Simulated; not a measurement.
# ReYO6Ba2, PBE: a self-consistent calculation at fixed positions

Program: an electronic-structure code (development build), plane waves with its own PAW datasets. The cell is a known structure type with other elements put in, then strained and with its atoms displaced. It was generated, and needn't be a real material.

## Input

Lengths are in Å, energies in eV and positions fractional. Keys for the starting density, mixing and convergence are left out.

```yaml
crystal:
  lattice:
    - [0.05085, 4.39542, 4.544737]
    - [4.171622, 0.191514, 4.404072]
    - [4.180624, 4.263757, 0.182513]
  atoms:
    - { symbol: Re, position: [0.997049, 0.992362, 0.002524] }
    - { symbol: "Y", position: [0.508637, 0.496766, 0.503093] }
    - { symbol: O, position: [0.757872, 0.24638, 0.24562] }
    - { symbol: O, position: [0.261912, 0.743834, 0.248255] }
    - { symbol: O, position: [0.259905, 0.738308, 0.749198] }
    - { symbol: O, position: [0.733917, 0.262871, 0.758066] }
    - { symbol: O, position: [0.260454, 0.241576, 0.738388] }
    - { symbol: O, position: [0.750096, 0.747342, 0.255235] }
    - { symbol: Ba, position: [0.251591, 0.23482, 0.259587] }
    - { symbol: Ba, position: [0.751206, 0.748226, 0.750341] }
kpoints:
  mp_grid: { grid: [4, 4, 4], shift: [0.5, 0.0, 0.0] }
magnetization:
  spin_polarized: false
scf:
  occupations: { method: fermi_dirac }
  lower_state_search: "off"
hamiltonian:
  pseudopotentials: { kind: paw }
  xc: pbe
basis:
  ecutwfc: 420
```

## Result

- Free energy: -30029.3910 eV per cell, -3002.9391 eV per atom (its zero depends on the PAW datasets)
- Energy extrapolated to zero smearing: -30029.2860 eV per cell
- Valence electrons: 82
- k-points at the start of the run: 32
- Spin: not polarised

Electrons near each atom are the smooth valence density's integral over a sphere (radii in Å: Re 1.40, Y 1.40, O 0.95, Ba 1.40). The spheres may overlap, only waves up to 11 Å⁻¹ are summed, and the values aren't ionic charges.

| Atom | Electrons |
|---|---|
| Re 1 | 13.37 |
| Y 2 | 9.67 |
| O 3 | 5.67 |
| O 4 | 5.63 |
| O 5 | 5.68 |
| O 6 | 5.67 |
| O 7 | 5.60 |
| O 8 | 5.63 |
| Ba 9 | 7.35 |
| Ba 10 | 7.35 |

Long-wave Fourier components of the smooth valence density, as its integral over the cell times exp(-iG·r), in electrons:

| h k l | d, Å | Re | Im |
|---|---|---|---|
| 1 1 1 | 5.069 | 3.75 | 0.98 |
| 1 0 0 | 4.987 | 2.09 | 0.60 |
| 0 0 1 | 4.796 | 2.97 | -0.02 |
| 0 1 0 | 4.780 | 3.22 | 0.41 |
| 1 1 0 | 4.374 | 17.4 | -0.23 |
| 1 0 1 | 4.225 | 17.3 | -0.55 |
| 0 1 1 | 4.150 | 17.3 | -0.43 |
| 2 1 1 | 3.159 | 12.2 | -0.19 |
| 1 2 1 | 3.024 | 11.3 | -0.40 |
| 1 0 -1 | 2.997 | 11.1 | 1.67 |
| 1 1 2 | 2.981 | 11.0 | 0.35 |
| 1 -1 0 | 2.941 | 10.9 | -1.01 |
| 0 1 -1 | 2.931 | 10.6 | 1.42 |
| 2 2 1 | 2.683 | 2.03 | 1.28 |

This state isn't known to be the ground state.
